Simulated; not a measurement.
# Ba4As4Zn2, r2SCAN: a self-consistent calculation at fixed positions

Program: an electronic-structure code (development build), plane waves with its own PAW datasets. The cell is strained, with displaced atoms. It was generated, and needn't be a real material.

## Input

Lengths are in Å, energies in eV and positions fractional. Keys for the starting density, mixing and convergence are left out.

```yaml
crystal:
  lattice:
    - [-0.002191, 0.030159, 6.602081]
    - [6.753483, -3.46622, 3.28294]
    - [6.752701, 3.46043, -3.287428]
  atoms:
    - { symbol: Ba, position: [0.320814, 0.090826, 0.644223] }
    - { symbol: Ba, position: [0.677516, 0.919918, 0.358655] }
    - { symbol: Ba, position: [0.20564, 0.653939, 0.071233] }
    - { symbol: Ba, position: [0.789212, 0.323402, 0.941507] }
    - { symbol: As, position: [0.295649, 0.819762, 0.418831] }
    - { symbol: As, position: [0.726239, 0.201178, 0.634915] }
    - { symbol: As, position: [0.192497, 0.436203, 0.791802] }
    - { symbol: As, position: [0.805109, 0.571903, 0.190516] }
    - { symbol: Zn, position: [0.229775, 0.522787, 0.477971] }
    - { symbol: Zn, position: [0.774712, 0.515033, 0.522137] }
kpoints:
  mp_grid: { grid: [4, 3, 3], shift: [0.0, 0.0, 0.0] }
magnetization:
  spin_polarized: false
scf:
  occupations: { method: fermi_dirac }
  lower_state_search: "off"
hamiltonian:
  pseudopotentials: { kind: paw }
  xc: r2scan
basis:
  ecutwfc: 500
```

## Result

- Free energy: -49978.0680 eV per cell, -4997.8068 eV per atom (its zero depends on the PAW datasets)
- Energy extrapolated to zero smearing: -49978.0670 eV per cell
- Valence electrons: 124
- k-points at the start of the run: 19
- Spin: not polarised

Electrons near each atom are the smooth valence density's integral over a sphere (radii in Å: Ba 1.40, As 1.40, Zn 1.40). The spheres may overlap, only waves up to 11 Å⁻¹ are summed, and the values aren't ionic charges.

| Atom | Electrons |
|---|---|
| Ba 1 | 7.38 |
| Ba 2 | 7.39 |
| Ba 3 | 7.35 |
| Ba 4 | 7.40 |
| As 5 | 14.13 |
| As 6 | 14.15 |
| As 7 | 14.20 |
| As 8 | 14.09 |
| Zn 9 | 11.34 |
| Zn 10 | 11.37 |

Long-wave Fourier components of the smooth valence density, as the integral over the cell of the density times exp(-iG·r), in electrons:

| h k l | d, Å | Re | Im |
|---|---|---|---|
| 0 1 1 | 6.753 | 28.9 | -4.43 |
| 0 1 0 | 6.187 | -31.3 | 1.58 |
| 0 0 1 | 6.182 | -29.6 | 3.63 |
| 1 0 -1 | 5.933 | 2.56 | 3.60 |
| 1 1 0 | 5.930 | -1.16 | -1.16 |
| 1 0 0 | 4.811 | 4.06 | 0.44 |
| 1 1 -1 | 4.767 | 9.14 | -0.55 |
| 1 -1 -1 | 3.920 | 25.2 | 2.69 |
| 1 1 1 | 3.916 | -20.0 | 5.65 |
| 1 2 0 | 3.895 | 23.2 | -6.22 |
| 1 0 -2 | 3.894 | -26.3 | -3.04 |
| 0 2 1 | 3.781 | -11.5 | -3.58 |
| 0 1 2 | 3.778 | -17.0 | 12.0 |
| 1 -1 -2 | 3.721 | 7.56 | -3.15 |

This state isn't known to be the ground state.
